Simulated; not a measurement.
# Pt2Si2Nd, PBE: a self-consistent calculation at fixed positions

Program: an electronic-structure code (development build), plane waves with its own PAW datasets. The cell is strained, with displaced atoms. It was generated, and needn't be a real material.

## Input

Lengths are in Å, energies in eV and positions fractional. Keys for the starting density, mixing and convergence are left out.

```yaml
crystal:
  lattice:
    - [0.033387, 3.990293, 0.073773]
    - [4.175104, 0.033387, -0.036075]
    - [2.145922, 1.926611, -4.72119]
  atoms:
    - { symbol: Pt, position: [0.760157, 0.222302, 0.486125] }
    - { symbol: Pt, position: [0.215244, 0.780198, 0.496312] }
    - { symbol: Si, position: [0.415869, 0.374831, 0.252071] }
    - { symbol: Si, position: [0.659995, 0.598304, 0.749714] }
    - { symbol: Nd, position: [0.990351, 0.006717, 0.017099], spin: 3.0 }
kpoints:
  mp_grid: { grid: [5, 5, 4], shift: [0.5, 0.5, 0.0] }
magnetization:
  spin_polarized: true
scf:
  occupations: { method: fermi_dirac }
  lower_state_search: "off"
hamiltonian:
  pseudopotentials: { kind: paw }
  xc: pbe
basis:
  ecutwfc: 420
```

## Result

- Free energy: -33651.4743 eV per cell, -6730.2949 eV per atom (its zero depends on the PAW datasets)
- Energy extrapolated to zero smearing: -33651.4058 eV per cell
- Valence electrons: 58
- k-points at the start of the run: 51
- Spin: collinear
- Total spin moment of the cell: about 3.3 μB

Electrons near each atom are the smooth valence density's integral over a sphere (radii in Å: Pt 1.40, Si 1.40, Nd 1.40). The spheres may overlap, only waves up to 11 Å⁻¹ are summed, and the values aren't ionic charges. The spin moments are the program's own, from other spheres that don't overlap.

| Atom | Electrons | Spin moment, μB |
|---|---|---|
| Pt 1 | 17.61 | 0.00 |
| Pt 2 | 17.61 | 0.00 |
| Si 3 | 4.48 | 0.00 |
| Si 4 | 4.31 | 0.00 |
| Nd 5 | 11.72 | 3.10 |

Long-wave Fourier components of the smooth valence density, as its integral over the cell times exp(-iG·r), in electrons:

| h k l | d, Å | Re | Im |
|---|---|---|---|
| 0 0 1 | 4.737 | -19.0 | -2.69 |
| 0 1 1 | 3.845 | 0.51 | -1.75 |
| 0 1 0 | 3.795 | 10.4 | -0.65 |
| 1 0 0 | 3.725 | 9.44 | 1.42 |
| 1 0 1 | 3.628 | 3.12 | -0.16 |
| 1 1 1 | 2.908 | -12.7 | -3.57 |
| 1 -1 0 | 2.860 | -11.8 | -1.75 |
| 0 1 2 | 2.540 | 10.3 | -0.78 |
| 1 0 -1 | 2.521 | 2.65 | 0.58 |
| 0 1 -1 | 2.497 | 3.09 | 0.56 |
| 1 1 0 | 2.494 | 22.8 | 1.37 |
| 1 -1 -1 | 2.491 | 21.4 | 1.63 |
| 1 1 2 | 2.463 | 21.7 | 2.24 |
| 1 0 2 | 2.433 | 6.62 | -0.69 |

This state isn't known to be the ground state. An open f shell has many self-consistent states, and a run often ends in a higher one.
